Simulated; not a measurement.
# Ce4Pd4Cd2, a composed functional: a self-consistent calculation at fixed positions

Program: an electronic-structure code (development build), plane waves with its own PAW datasets. The cell is a known structure type with other elements put in, at an estimated volume. It was generated, and needn't be a real material.

## Input

Lengths are in Å, energies in eV and positions fractional. Keys for the starting density, mixing and convergence are left out.

```yaml
crystal:
  lattice:
    - [7.689285, 0.0, 0.0]
    - [0.0, 7.689285, 0.0]
    - [0.0, 0.0, 3.758236]
  atoms:
    - { symbol: Ce, position: [0.1773, 0.6773, 0.5] }
    - { symbol: Ce, position: [0.3227, 0.1773, 0.5] }
    - { symbol: Ce, position: [0.8227, 0.3227, 0.5] }
    - { symbol: Ce, position: [0.6773, 0.8227, 0.5] }
    - { symbol: Pd, position: [0.376, 0.876, 0.0] }
    - { symbol: Pd, position: [0.124, 0.376, 0.0] }
    - { symbol: Pd, position: [0.624, 0.124, 0.0] }
    - { symbol: Pd, position: [0.876, 0.624, 0.0] }
    - { symbol: Cd, position: [0.0, 0.0, 0.0] }
    - { symbol: Cd, position: [0.5, 0.5, 0.0] }
kpoints:
  mp_grid: { grid: [3, 3, 5], shift: [0.5, 0.5, 0.0] }
magnetization:
  spin_polarized: false
scf:
  occupations: { method: gaussian, width: 0.0104 }
  lower_state_search: standard
hamiltonian:
  pseudopotentials: { kind: paw }
  xc: { exchange: r2scan, correlation: pbesol }
basis:
  ecutwfc: 500
```

## Result

- Free energy: -70935.6161 eV per cell, -7093.5616 eV per atom (its zero depends on the PAW datasets)
- Energy extrapolated to zero smearing: -70935.6161 eV per cell
- Valence electrons: 160
- k-points at the start of the run: 9
- Spin: not polarised

Electrons near each atom are the smooth valence density's integral over a sphere (radii in Å: Ce 1.40, Pd 1.40, Cd 1.40). The spheres may overlap, only waves up to 11 Å⁻¹ are summed, and the values aren't ionic charges.

| Atom | Electrons |
|---|---|
| Ce 1 | 9.38 |
| Ce 2 | 9.38 |
| Ce 3 | 9.38 |
| Ce 4 | 9.38 |
| Pd 5 | 17.50 |
| Pd 6 | 17.50 |
| Pd 7 | 17.50 |
| Pd 8 | 17.50 |
| Cd 9 | 18.82 |
| Cd 10 | 18.82 |

Long-wave Fourier components of the smooth valence density, as its integral over the cell times exp(-iG·r), in electrons:

| h k l | d, Å | Re | Im |
|---|---|---|---|
| 1 1 0 | 5.437 | -3.42 | 0.00 |
| 1 -1 0 | 5.437 | -3.42 | 0.00 |
| 0 2 0 | 3.845 | 16.0 | 0.00 |
| 2 0 0 | 3.845 | 16.0 | 0.00 |
| 0 0 1 | 3.758 | 60.2 | 0.00 |
| 1 2 0 | 3.439 | 20.4 | 0.00 |
| 1 -2 0 | 3.439 | -20.4 | 0.00 |
| 2 1 0 | 3.439 | -20.4 | 0.00 |
| 2 -1 0 | 3.439 | 20.4 | 0.00 |
| 1 1 1 | 3.092 | 6.96 | 0.00 |
| 1 1 -1 | 3.092 | 6.96 | 0.00 |
| 1 -1 1 | 3.092 | 6.96 | 0.00 |
| 1 -1 -1 | 3.092 | 6.96 | 0.00 |
| 2 2 0 | 2.719 | 30.7 | 0.00 |

This state isn't known to be the ground state.
